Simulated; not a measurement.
# Te4Au2Cl2, r2SCAN: a self-consistent calculation at fixed positions

Program: an electronic-structure code (development build), plane waves with its own PAW datasets. The cell is strained, with displaced atoms. It was generated, and needn't be a real material.

## Input

Lengths are in Å, energies in eV and positions fractional. Keys for the starting density, mixing and convergence are left out.

```yaml
crystal:
  lattice:
    - [4.099737, 0.049435, 0.085205]
    - [1.976902, -6.172384, 0.144016]
    - [-0.185946, 0.149945, -8.686706]
  atoms:
    - { symbol: Te, position: [0.560267, 0.84452, 0.953843] }
    - { symbol: Te, position: [0.357137, 0.238916, 0.445585] }
    - { symbol: Te, position: [0.410271, 0.177014, 0.103107] }
    - { symbol: Te, position: [0.555718, 0.774931, 0.589262] }
    - { symbol: Au, position: [0.037559, 0.838504, 0.760032] }
    - { symbol: Au, position: [0.818874, 0.16985, 0.254297] }
    - { symbol: Cl, position: [0.887907, 0.36427, 0.721074] }
    - { symbol: Cl, position: [0.214292, 0.665331, 0.243495] }
kpoints:
  mp_grid: { grid: [5, 3, 2], shift: [0.0, 0.5, 0.0] }
magnetization:
  spin_polarized: false
scf:
  occupations: { method: fermi_dirac }
  lower_state_search: "off"
hamiltonian:
  pseudopotentials: { kind: paw }
  xc: r2scan
basis:
  ecutwfc: 500
```

## Result

- Free energy: -56470.6248 eV per cell, -7058.8281 eV per atom (its zero depends on the PAW datasets)
- Energy extrapolated to zero smearing: -56470.5920 eV per cell
- Valence electrons: 116
- k-points at the start of the run: 16
- Spin: not polarised

Electrons near each atom are the smooth valence density's integral over a sphere (radii in Å: Te 1.40, Au 1.40, Cl 1.28). The spheres may overlap, only waves up to 11 Å⁻¹ are summed, and the values aren't ionic charges.

| Atom | Electrons |
|---|---|
| Te 1 | 14.31 |
| Te 2 | 14.06 |
| Te 3 | 14.96 |
| Te 4 | 14.07 |
| Au 5 | 18.06 |
| Au 6 | 18.47 |
| Cl 7 | 6.15 |
| Cl 8 | 6.16 |

Long-wave Fourier components of the smooth valence density, as its integral over the cell times exp(-iG·r), in electrons:

| h k l | d, Å | Re | Im |
|---|---|---|---|
| 0 0 1 | 8.677 | -0.74 | -1.95 |
| 0 1 0 | 6.193 | 26.7 | -0.80 |
| 0 1 -1 | 5.125 | 49.0 | 5.16 |
| 0 1 1 | 4.961 | -29.3 | 3.84 |
| 0 0 2 | 4.339 | -11.7 | -7.70 |
| 1 0 0 | 3.918 | -13.5 | 1.13 |
| 1 1 0 | 3.860 | -6.28 | 5.56 |
| 0 1 -2 | 3.612 | -1.42 | 0.71 |
| 1 0 -1 | 3.612 | -0.81 | -6.50 |
| 1 1 -1 | 3.596 | -13.6 | 6.22 |
| 1 0 1 | 3.531 | -2.83 | 11.9 |
| 0 1 2 | 3.497 | -0.55 | 0.89 |
| 1 1 1 | 3.462 | 7.86 | -1.46 |
| 0 2 0 | 3.096 | -42.1 | 3.92 |

This state isn't known to be the ground state.
